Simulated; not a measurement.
# Pt2V6, a composed functional: a self-consistent calculation at fixed positions

Program: an electronic-structure code (development build), plane waves with its own PAW datasets. The cell matches entry 1523723 of the Crystallography Open Database, at 0.977 times its volume per atom.

## Input

Lengths are in Å, energies in eV and positions fractional. Keys for the starting density, mixing and convergence are left out.

```yaml
crystal:
  lattice:
    - [4.77077405, 0.0, 0.0]
    - [0.0, 4.77077405, 0.0]
    - [0.0, 0.0, 4.77077405]
  atoms:
    - { symbol: Pt, position: [0.0, 0.0, 0.0] }
    - { symbol: Pt, position: [0.5, 0.5, 0.5] }
    - { symbol: V, position: [0.25, 0.0, 0.5] }
    - { symbol: V, position: [0.5, 0.75, 0.0] }
    - { symbol: V, position: [0.75, 0.0, 0.5] }
    - { symbol: V, position: [0.5, 0.25, 0.0] }
    - { symbol: V, position: [0.0, 0.5, 0.75] }
    - { symbol: V, position: [0.0, 0.5, 0.25] }
kpoints:
  mp_grid: { grid: [4, 4, 4], shift: [0.0, 0.0, 0.0] }
magnetization:
  spin_polarized: false
scf:
  occupations: { method: gaussian, width: 0.0821 }
  lower_state_search: "off"
hamiltonian:
  pseudopotentials: { kind: paw }
  xc: { exchange: b88, correlation: none }
basis:
  ecutwfc: 420
```

## Result

- Free energy: -42209.8265 eV per cell, -5276.2283 eV per atom (its zero depends on the PAW datasets)
- Energy extrapolated to zero smearing: -42209.8010 eV per cell
- Valence electrons: 114
- k-points at the start of the run: 10
- Spin: not polarised

Electrons near each atom are the smooth valence density's integral over a sphere (radii in Å: Pt 1.40, V 1.40). The spheres may overlap, only waves up to 11 Å⁻¹ are summed, and the values aren't ionic charges.

| Atom | Electrons |
|---|---|
| Pt 1 | 17.38 |
| Pt 2 | 17.38 |
| V 3 | 12.57 |
| V 4 | 12.57 |
| V 5 | 12.57 |
| V 6 | 12.57 |
| V 7 | 12.57 |
| V 8 | 12.57 |

Long-wave Fourier components of the smooth valence density, as its integral over the cell times exp(-iG·r), in electrons:

| h k l | d, Å | Re | Im |
|---|---|---|---|
| 0 1 1 | 3.373 | 5.75 | 0.00 |
| 0 1 -1 | 3.373 | 5.75 | 0.00 |
| 1 0 1 | 3.373 | 5.75 | 0.00 |
| 1 0 -1 | 3.373 | 5.75 | 0.00 |
| 1 1 0 | 3.373 | 5.75 | 0.00 |
| 1 -1 0 | 3.373 | 5.75 | 0.00 |
| 0 0 2 | 2.385 | 30.6 | 0.00 |
| 0 2 0 | 2.385 | 30.6 | 0.00 |
| 2 0 0 | 2.385 | 30.6 | 0.00 |
| 0 1 2 | 2.134 | 24.4 | 0.00 |
| 0 1 -2 | 2.134 | 24.4 | 0.00 |
| 0 2 1 | 2.134 | -24.4 | 0.00 |
| 0 2 -1 | 2.134 | -24.4 | 0.00 |
| 1 0 2 | 2.134 | -24.4 | 0.00 |

This state isn't known to be the ground state.
